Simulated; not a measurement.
# Hf2W4, PBE: a self-consistent calculation at fixed positions

Program: an electronic-structure code (development build), plane waves with its own PAW datasets. The cell is a known structure type with other elements put in, at an estimated volume. It was generated, and needn't be a real material.

## Input

Lengths are in Å, energies in eV and positions fractional. Keys for the starting density, mixing and convergence are left out.

```yaml
crystal:
  lattice:
    - [0.0, 3.828153, 3.828153]
    - [3.828153, 0.0, 3.828153]
    - [3.828153, 3.828153, 0.0]
  atoms:
    - { symbol: Hf, position: [0.0, 0.0, 0.0] }
    - { symbol: Hf, position: [0.25, 0.25, 0.25] }
    - { symbol: W, position: [0.625, 0.625, 0.625] }
    - { symbol: W, position: [0.125, 0.625, 0.625] }
    - { symbol: W, position: [0.625, 0.625, 0.125] }
    - { symbol: W, position: [0.625, 0.125, 0.625] }
kpoints:
  mp_grid: { grid: [4, 4, 4], shift: [0.0, 0.0, 0.0] }
magnetization:
  spin_polarized: false
scf:
  occupations: { method: cold, width: 0.0165 }
  lower_state_search: "off"
hamiltonian:
  pseudopotentials: { kind: paw }
  xc: pbe
basis:
  ecutwfc: 420
```

## Result

- Free energy: -72983.0958 eV per cell, -12163.8493 eV per atom (its zero depends on the PAW datasets)
- Energy extrapolated to zero smearing: -72983.0958 eV per cell
- Valence electrons: 108
- k-points at the start of the run: 8
- Spin: not polarised

Electrons near each atom are the smooth valence density's integral over a sphere (radii in Å: Hf 1.40, W 1.40). The spheres may overlap, only waves up to 11 Å⁻¹ are summed, and the values aren't ionic charges.

| Atom | Electrons |
|---|---|
| Hf 1 | 23.88 |
| Hf 2 | 23.88 |
| W 3 | 12.62 |
| W 4 | 12.62 |
| W 5 | 12.62 |
| W 6 | 12.62 |

Long-wave Fourier components of the smooth valence density, as its integral over the cell times exp(-iG·r), in electrons:

| h k l | d, Å | Re | Im |
|---|---|---|---|
| 1 1 1 | 4.420 | 6.70 | 6.70 |
| 0 0 1 | 4.420 | 6.70 | -6.70 |
| 0 1 0 | 4.420 | 6.70 | -6.70 |
| 1 0 0 | 4.420 | 6.70 | -6.70 |
| 1 2 1 | 2.707 | 32.3 | 0.00 |
| 2 1 1 | 2.707 | 32.3 | 0.00 |
| 0 1 -1 | 2.707 | 32.3 | 0.00 |
| 1 0 -1 | 2.707 | 32.3 | 0.00 |
| 1 1 2 | 2.707 | 32.3 | 0.00 |
| 1 -1 0 | 2.707 | 32.3 | 0.00 |
| 0 2 1 | 2.308 | 21.2 | 21.2 |
| 1 2 2 | 2.308 | 21.2 | -21.2 |
| 2 0 1 | 2.308 | 21.2 | 21.2 |
| 2 1 2 | 2.308 | 21.2 | -21.2 |

This state isn't known to be the ground state.
